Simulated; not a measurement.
# Pr2Se8Pt2K2, a composed functional: a self-consistent calculation at fixed positions

Program: an electronic-structure code (development build), plane waves with its own PAW datasets. The cell is a known structure type with other elements put in, at an estimated volume. It was generated, and needn't be a real material.

## Input

Lengths are in Å, energies in eV and positions fractional. Keys for the starting density, mixing and convergence are left out.

```yaml
crystal:
  lattice:
    - [6.739939, 0.0, 0.0]
    - [0.0, 6.920085, 0.0]
    - [-2.764362, 0.0, 8.429178]
  atoms:
    - { symbol: Pr, position: [0.2317, 0.9997, 0.55344] }
    - { symbol: Pr, position: [0.7683, 0.4997, 0.44656] }
    - { symbol: Se, position: [0.0097, 0.2588, 0.28353] }
    - { symbol: Se, position: [0.9903, 0.7588, 0.71647] }
    - { symbol: Se, position: [0.0327, 0.275, 0.73059] }
    - { symbol: Se, position: [0.9673, 0.775, 0.26941] }
    - { symbol: Se, position: [0.4148, 0.5346, 0.15133] }
    - { symbol: Se, position: [0.5852, 0.0346, 0.84867] }
    - { symbol: Se, position: [0.5771, 0.0852, 0.42233] }
    - { symbol: Se, position: [0.4229, 0.5852, 0.57767] }
    - { symbol: Pt, position: [0.2168, 0.532, 0.3182] }
    - { symbol: Pt, position: [0.7832, 0.032, 0.6818] }
    - { symbol: K, position: [0.2576, 0.0114, 0.0624] }
    - { symbol: K, position: [0.7424, 0.5114, 0.9376] }
kpoints:
  mp_grid: { grid: [3, 3, 2], shift: [0.5, 0.5, 0.5] }
magnetization:
  spin_polarized: false
scf:
  occupations: { method: fermi_dirac }
  lower_state_search: "off"
hamiltonian:
  pseudopotentials: { kind: paw }
  xc: { exchange: { rpbe: 0.15, rpw86: 0.85 }, correlation: lda }
basis:
  ecutwfc: 420
```

## Result

- Free energy: -86926.3948 eV per cell, -6209.0282 eV per atom (its zero depends on the PAW datasets)
- Energy extrapolated to zero smearing: -86925.9600 eV per cell
- Valence electrons: 208
- k-points at the start of the run: 6
- Spin: not polarised

Electrons near each atom are the smooth valence density's integral over a sphere (radii in Å: Pr 1.40, Se 1.40, Pt 1.40, K 1.40). The spheres may overlap, only waves up to 11 Å⁻¹ are summed, and the values aren't ionic charges.

| Atom | Electrons |
|---|---|
| Pr 1 | 10.40 |
| Pr 2 | 10.40 |
| Se 3 | 15.21 |
| Se 4 | 15.21 |
| Se 5 | 15.18 |
| Se 6 | 15.18 |
| Se 7 | 15.20 |
| Se 8 | 15.20 |
| Se 9 | 15.20 |
| Se 10 | 15.20 |
| Pt 11 | 17.39 |
| Pt 12 | 17.39 |
| K 13 | 7.82 |
| K 14 | 7.82 |

Long-wave Fourier components of the smooth valence density, as its integral over the cell times exp(-iG·r), in electrons:

| h k l | d, Å | Re | Im |
|---|---|---|---|
| 0 0 1 | 8.429 | -39.5 | 0.00 |
| 1 0 0 | 6.404 | 14.9 | 0.00 |
| 1 0 -1 | 6.096 | 21.6 | 0.00 |
| 0 1 1 | 5.348 | 3.40 | 35.9 |
| 0 1 -1 | 5.348 | -3.40 | -35.9 |
| 1 1 0 | 4.700 | 7.00 | 21.9 |
| 1 -1 0 | 4.700 | -7.00 | 21.9 |
| 1 1 -1 | 4.574 | -8.42 | -3.95 |
| 1 -1 -1 | 4.574 | 8.42 | -3.95 |
| 1 0 1 | 4.472 | -31.9 | 0.00 |
| 0 0 2 | 4.215 | -39.0 | 0.00 |
| 1 0 -2 | 4.167 | -34.5 | 0.00 |
| 1 1 1 | 3.756 | -3.46 | -14.2 |
| 1 -1 1 | 3.756 | 3.46 | -14.2 |

This state isn't known to be the ground state.
